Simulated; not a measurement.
# InTl6Zn, a composed functional: a self-consistent calculation at fixed positions

Program: an electronic-structure code (development build), plane waves with its own PAW datasets. The cell is a known structure type with other elements put in, at an estimated volume, with no exact symmetry. It was generated, and needn't be a real material.

## Input

Lengths are in Å, energies in eV and positions fractional. Keys for the starting density, mixing and convergence are left out.

```yaml
crystal:
  lattice:
    - [3.33114883, 5.72244858, 0.02148481]
    - [-3.37376305, 5.7470517, 0.00983282]
    - [0.02475271, -3.80679346, 5.99710078]
  atoms:
    - { symbol: In, position: [0.500959, 0.504816, 0.499177] }
    - { symbol: Tl, position: [0.229214, 0.633709, 0.766363] }
    - { symbol: Tl, position: [0.909615, 0.223551, 0.75236] }
    - { symbol: Tl, position: [0.606496, 0.906499, 0.752601] }
    - { symbol: Tl, position: [0.760279, 0.375292, 0.235505] }
    - { symbol: Tl, position: [0.094578, 0.774105, 0.234627] }
    - { symbol: Tl, position: [0.373738, 0.106214, 0.236498] }
    - { symbol: Zn, position: [0.001889, 0.019781, 0.010255] }
kpoints:
  mp_grid: { grid: [3, 3, 3], shift: [0.0, 0.5, 0.0] }
magnetization:
  spin_polarized: false
scf:
  occupations: { method: fermi_dirac, width: 0.0485 }
  lower_state_search: "off"
hamiltonian:
  pseudopotentials: { kind: paw }
  xc:
    exchange: { pbe: { weight: 1.0, kappa: 0.911, mu: 0.1319 } }
    correlation: pbe
basis:
  ecutwfc: 420
```

## Result

- Free energy: -76574.1803 eV per cell, -9571.7725 eV per atom (its zero depends on the PAW datasets)
- Energy extrapolated to zero smearing: -76574.1582 eV per cell
- Valence electrons: 103
- k-points at the start of the run: 14
- Spin: not polarised

Electrons near each atom are the smooth valence density's integral over a sphere (radii in Å: In 1.40, Tl 1.40, Zn 1.40). The spheres may overlap, only waves up to 11 Å⁻¹ are summed, and the values aren't ionic charges.

| Atom | Electrons |
|---|---|
| In 1 | 11.78 |
| Tl 2 | 11.33 |
| Tl 3 | 11.34 |
| Tl 4 | 11.32 |
| Tl 5 | 11.38 |
| Tl 6 | 11.34 |
| Tl 7 | 11.36 |
| Zn 8 | 11.98 |

Long-wave Fourier components of the smooth valence density, as its integral over the cell times exp(-iG·r), in electrons:

| h k l | d, Å | Re | Im |
|---|---|---|---|
| 0 0 1 | 6.007 | 4.09 | -0.68 |
| 0 1 0 | 5.527 | 5.63 | -1.24 |
| 1 0 0 | 5.504 | 3.81 | -1.20 |
| 1 1 -1 | 5.456 | 3.37 | 0.54 |
| 0 1 -1 | 4.882 | 26.6 | -1.55 |
| 1 1 0 | 4.850 | 27.1 | -2.22 |
| 1 0 -1 | 4.846 | 25.3 | -0.61 |
| 1 0 1 | 3.561 | 14.6 | -1.60 |
| 0 1 1 | 3.559 | 12.2 | -0.69 |
| 1 1 -2 | 3.534 | 13.8 | -0.29 |
| 1 -1 0 | 3.352 | -4.45 | 0.26 |
| 1 2 -1 | 3.332 | -5.93 | -1.37 |
| 2 1 -1 | 3.311 | -4.13 | -1.84 |
| 0 1 -2 | 3.063 | -1.82 | 1.58 |

This state isn't known to be the ground state.
